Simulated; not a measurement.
# FeAl15P16, r2SCAN +U: a self-consistent calculation at fixed positions

Program: an electronic-structure code (development build), plane waves with its own PAW datasets. The cell is a crystal's, with a point defect. It was generated, and needn't be a real material.

## Input

Lengths are in Å, energies in eV and positions fractional. Keys for the starting density, mixing and convergence are left out.

```yaml
crystal:
  lattice:
    - [-5.52455256, 5.52455256, 5.52455256]
    - [5.52455256, -5.52455256, 5.52455256]
    - [5.52455256, 5.52455256, -5.52455256]
  atoms:
    - { symbol: Fe, position: [0.0, 0.0, 0.0], spin: 5.0 }
    - { symbol: Al, position: [0.0, 0.25, 0.75] }
    - { symbol: Al, position: [0.0, 0.5, 0.5] }
    - { symbol: Al, position: [0.0, 0.75, 0.25] }
    - { symbol: Al, position: [0.25, 0.0, 0.75] }
    - { symbol: Al, position: [0.25, 0.25, 0.5] }
    - { symbol: Al, position: [0.25, 0.5, 0.25] }
    - { symbol: Al, position: [0.25, 0.75, 0.0] }
    - { symbol: Al, position: [0.5, 0.0, 0.5] }
    - { symbol: Al, position: [0.5, 0.25, 0.25] }
    - { symbol: Al, position: [0.5, 0.5, 0.0] }
    - { symbol: Al, position: [0.5, 0.75, 0.75] }
    - { symbol: Al, position: [0.75, 0.0, 0.25] }
    - { symbol: Al, position: [0.75, 0.25, 0.0] }
    - { symbol: Al, position: [0.75, 0.5, 0.75] }
    - { symbol: Al, position: [0.75, 0.75, 0.5] }
    - { symbol: P, position: [0.260048432, 0.260048432, 0.260048432] }
    - { symbol: P, position: [0.25, 0.5, 0.0] }
    - { symbol: P, position: [0.25, 0.75, 0.75] }
    - { symbol: P, position: [0.25, 0.0, 0.5] }
    - { symbol: P, position: [0.5, 0.25, 0.0] }
    - { symbol: P, position: [0.5, 0.5, 0.75] }
    - { symbol: P, position: [0.5, 0.75, 0.5] }
    - { symbol: P, position: [0.5, 0.0, 0.25] }
    - { symbol: P, position: [0.75, 0.25, 0.75] }
    - { symbol: P, position: [0.75, 0.5, 0.5] }
    - { symbol: P, position: [0.75, 0.75, 0.25] }
    - { symbol: P, position: [0.739951568, 0.0, 0.0] }
    - { symbol: P, position: [0.0, 0.25, 0.5] }
    - { symbol: P, position: [0.0, 0.5, 0.25] }
    - { symbol: P, position: [0.0, 0.739951568, 0.0] }
    - { symbol: P, position: [0.0, 0.0, 0.739951568] }
kpoints:
  mp_grid: { grid: [3, 3, 3], shift: [0.0, 0.0, 0.0] }
magnetization:
  spin_polarized: true
scf:
  occupations: { method: fermi_dirac }
hamiltonian:
  pseudopotentials: { kind: paw }
  xc: r2scan
  hubbard:
    projectors: all-electron-ortho-atomic
    sites: [{ species: Fe, l: d, u_eff: 5.65 }]
basis:
  ecutwfc: 500
```

## Result

- Free energy: -24758.2202 eV per cell, -773.6944 eV per atom (its zero depends on the PAW datasets)
- Energy extrapolated to zero smearing: -24758.1372 eV per cell
- Valence electrons: 141
- k-points at the start of the run: 14 (the crystal's symmetry wasn't imposed)
- Spin: collinear
- Total spin moment of the cell: about 3.3 μB

Electrons near each atom are the smooth valence density's integral over a sphere (radii in Å: Fe 1.40, Al 1.40, P 1.39). The spheres may overlap, only waves up to 11 Å⁻¹ are summed, and the values aren't ionic charges. The spin moments are the program's own, from other spheres that don't overlap.

| Atom | Electrons | Spin moment, μB |
|---|---|---|
| Fe 1 | 15.09 | 3.59 |
| Al 2 | 2.25 | 0.00 |
| Al 3 | 2.23 | 0.00 |
| Al 4 | 2.25 | 0.00 |
| Al 5 | 2.25 | 0.00 |
| Al 6 | 2.25 | 0.00 |
| Al 7 | 2.25 | 0.00 |
| Al 8 | 2.25 | 0.00 |
| Al 9 | 2.23 | 0.00 |
| Al 10 | 2.25 | 0.00 |
| Al 11 | 2.23 | 0.00 |
| Al 12 | 2.25 | 0.00 |
| Al 13 | 2.25 | 0.00 |
| Al 14 | 2.25 | 0.00 |
| Al 15 | 2.25 | 0.00 |
| Al 16 | 2.25 | 0.00 |
| P 17 | 4.73 | -0.06 |
| P 18 | 4.74 | -0.01 |
| P 19 | 4.74 | -0.01 |
| P 20 | 4.74 | -0.01 |
| P 21 | 4.74 | -0.01 |
| P 22 | 4.74 | -0.01 |
| P 23 | 4.74 | -0.01 |
| P 24 | 4.74 | -0.01 |
| P 25 | 4.74 | -0.01 |
| P 26 | 4.74 | -0.01 |
| P 27 | 4.74 | -0.01 |
| P 28 | 4.73 | -0.06 |
| P 29 | 4.74 | -0.01 |
| P 30 | 4.74 | -0.01 |
| P 31 | 4.73 | -0.06 |
| P 32 | 4.73 | -0.06 |

Eigenvalues of the Hubbard occupation matrices (spin up; spin down):

- Fe 1 3d: 0.99 0.99 0.99 0.99 1.00; 0.02 0.05 0.09 0.09 0.98

Long-wave Fourier components of the smooth valence density, as its integral over the cell times exp(-iG·r), in electrons:

| h k l | d, Å | Re | Im |
|---|---|---|---|
| 0 0 1 | 7.813 | 12.2 | 0.00 |
| 0 1 0 | 7.813 | 12.2 | 0.00 |
| 0 1 -1 | 7.813 | 12.2 | 0.00 |
| 1 0 0 | 7.813 | 12.2 | 0.00 |
| 1 0 -1 | 7.813 | 12.2 | 0.00 |
| 1 -1 0 | 7.813 | 12.2 | 0.00 |
| 1 1 -1 | 5.525 | 11.4 | 0.00 |
| 1 -1 1 | 5.525 | 11.4 | 0.00 |
| 1 -1 -1 | 5.525 | 11.4 | 0.00 |
| 0 2 -1 | 4.511 | 11.6 | -0.45 |
| 1 1 0 | 4.511 | 11.6 | 0.45 |
| 1 1 -2 | 4.511 | 11.6 | 0.45 |
| 2 0 -1 | 4.511 | 11.6 | -0.45 |
| 0 1 1 | 4.511 | 11.7 | 0.45 |

This state isn't known to be the ground state.
